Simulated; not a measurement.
# Ti4C2S2, PBE: a self-consistent calculation at fixed positions

Program: an electronic-structure code (development build), plane waves with its own PAW datasets. The cell is strained, with displaced atoms. It was generated, and needn't be a real material.

## Input

Lengths are in Å, energies in eV and positions fractional. Keys for the starting density, mixing and convergence are left out.

```yaml
crystal:
  lattice:
    - [1.587317, 2.766408, 0.01045]
    - [-1.661461, 2.809215, -0.117515]
    - [0.446483, -0.215674, 11.480913]
  atoms:
    - { symbol: Ti, position: [0.317428, 0.402014, 0.097015] }
    - { symbol: Ti, position: [0.697727, 0.730391, 0.607699] }
    - { symbol: Ti, position: [0.294184, 0.38275, 0.414336] }
    - { symbol: Ti, position: [0.638959, 0.698723, 0.904801] }
    - { symbol: C, position: [0.021506, 0.920013, 0.011806] }
    - { symbol: C, position: [0.011913, 0.074503, 0.522735] }
    - { symbol: S, position: [0.648238, 0.792362, 0.255811] }
    - { symbol: S, position: [0.485267, 0.229755, 0.751767] }
kpoints:
  mp_grid: { grid: [6, 6, 2], shift: [0.5, 0.0, 0.0] }
magnetization:
  spin_polarized: false
scf:
  occupations: { method: fermi_dirac }
  lower_state_search: "off"
hamiltonian:
  pseudopotentials: { kind: paw }
  xc: pbe
basis:
  ecutwfc: 420
```

## Result

- Free energy: -12311.8618 eV per cell, -1538.9827 eV per atom (its zero depends on the PAW datasets)
- Energy extrapolated to zero smearing: -12311.8091 eV per cell
- Valence electrons: 68
- k-points at the start of the run: 36
- Spin: not polarised

Electrons near each atom are the smooth valence density's integral over a sphere (radii in Å: Ti 1.40, C 1.06, S 1.32). The spheres may overlap, only waves up to 11 Å⁻¹ are summed, and the values aren't ionic charges.

| Atom | Electrons |
|---|---|
| Ti 1 | 11.46 |
| Ti 2 | 11.67 |
| Ti 3 | 11.14 |
| Ti 4 | 11.28 |
| C 5 | 4.04 |
| C 6 | 3.93 |
| S 7 | 5.49 |
| S 8 | 5.71 |

Long-wave Fourier components of the smooth valence density, as its integral over the cell times exp(-iG·r), in electrons:

| h k l | d, Å | Re | Im |
|---|---|---|---|
| 0 0 1 | 11.449 | -0.03 | 1.46 |
| 0 0 2 | 5.724 | 11.7 | -2.14 |
| 0 0 3 | 3.816 | 0.58 | -0.21 |
| 0 0 4 | 2.862 | -11.5 | 0.72 |
| 0 1 0 | 2.831 | -8.80 | 4.84 |
| 0 1 -1 | 2.805 | 6.36 | -1.14 |
| 1 1 0 | 2.786 | -12.8 | 5.13 |
| 1 0 0 | 2.772 | -10.5 | 0.09 |
| 1 1 -1 | 2.730 | -5.55 | 1.65 |
| 1 0 1 | 2.724 | -14.3 | -2.48 |
| 0 1 1 | 2.695 | -9.12 | 6.49 |
| 1 1 1 | 2.684 | 12.7 | -2.10 |
| 1 0 -1 | 2.665 | 9.07 | 1.57 |
| 0 1 -2 | 2.629 | -3.07 | 1.65 |

This state isn't known to be the ground state.
